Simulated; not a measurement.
# S4Cr2Mg4, r2SCAN: a self-consistent calculation at fixed positions

Program: an electronic-structure code (development build), plane waves with its own PAW datasets. The cell is a known structure type with other elements put in, at an estimated volume. It was generated, and needn't be a real material.

## Input

Lengths are in Å, energies in eV and positions fractional. Keys for the starting density, mixing and convergence are left out.

```yaml
crystal:
  lattice:
    - [2.170492, 3.759404, 0.0]
    - [6.511476, -3.759404, 0.0]
    - [0.0, 0.0, 7.038929]
  atoms:
    - { symbol: S, position: [0.0, 0.6667, 0.24529] }
    - { symbol: S, position: [0.5, 0.1667, 0.24529] }
    - { symbol: S, position: [0.0, 0.3333, 0.75471] }
    - { symbol: S, position: [0.5, 0.8333, 0.75471] }
    - { symbol: Cr, position: [0.0, 0.0, 0.0], spin: 3.0 }
    - { symbol: Cr, position: [0.5, 0.5, 0.0], spin: -3.0 }
    - { symbol: Mg, position: [0.0, 0.6667, 0.6317] }
    - { symbol: Mg, position: [0.5, 0.1667, 0.6317] }
    - { symbol: Mg, position: [0.0, 0.3333, 0.3683] }
    - { symbol: Mg, position: [0.5, 0.8333, 0.3683] }
kpoints:
  mp_grid: { grid: [4, 3, 3], shift: [0.0, 0.5, 0.5] }
magnetization:
  spin_polarized: true
scf:
  occupations: { method: fermi_dirac, width: 0.0592 }
hamiltonian:
  pseudopotentials: { kind: paw }
  xc: r2scan
basis:
  ecutwfc: 500
```

## Result

- Free energy: -18099.4223 eV per cell, -1809.9422 eV per atom (its zero depends on the PAW datasets)
- Energy extrapolated to zero smearing: -18099.3967 eV per cell
- Valence electrons: 92
- k-points at the start of the run: 15
- Spin: collinear
- Total spin moment of the cell: about 0.0 μB

Electrons near each atom are the smooth valence density's integral over a sphere (radii in Å: S 1.32, Cr 1.40, Mg 1.40). The spheres may overlap, only waves up to 11 Å⁻¹ are summed, and the values aren't ionic charges. The spin moments are the program's own, from other spheres that don't overlap.

| Atom | Electrons | Spin moment, μB |
|---|---|---|
| S 1 | 5.28 | 0.01 |
| S 2 | 5.28 | -0.01 |
| S 3 | 5.28 | 0.01 |
| S 4 | 5.28 | -0.01 |
| Cr 5 | 12.77 | 4.47 |
| Cr 6 | 12.77 | -4.47 |
| Mg 7 | 8.82 | 0.04 |
| Mg 8 | 8.82 | -0.04 |
| Mg 9 | 8.82 | 0.04 |
| Mg 10 | 8.82 | -0.04 |

Long-wave Fourier components of the smooth valence density, as its integral over the cell times exp(-iG·r), in electrons:

| h k l | d, Å | Re | Im |
|---|---|---|---|
| 0 0 1 | 7.039 | 1.68 | 0.00 |
| 1 -1 0 | 3.759 | -1.27 | 0.00 |
| 1 1 0 | 3.759 | -1.27 | 0.00 |
| 0 2 0 | 3.759 | -1.30 | 0.00 |
| 0 0 2 | 3.519 | 4.86 | 0.00 |
| 1 -1 1 | 3.316 | 37.8 | 0.00 |
| 1 -1 -1 | 3.316 | 22.0 | 0.00 |
| 1 1 1 | 3.316 | 22.0 | 0.00 |
| 1 1 -1 | 3.316 | 37.8 | 0.00 |
| 0 2 1 | 3.316 | 37.8 | 0.00 |
| 0 2 -1 | 3.316 | 22.0 | 0.00 |
| 1 -1 2 | 2.569 | -1.02 | 0.00 |
| 1 -1 -2 | 2.569 | 44.8 | 0.00 |
| 1 1 2 | 2.569 | 44.8 | 0.00 |

This state isn't known to be the ground state.
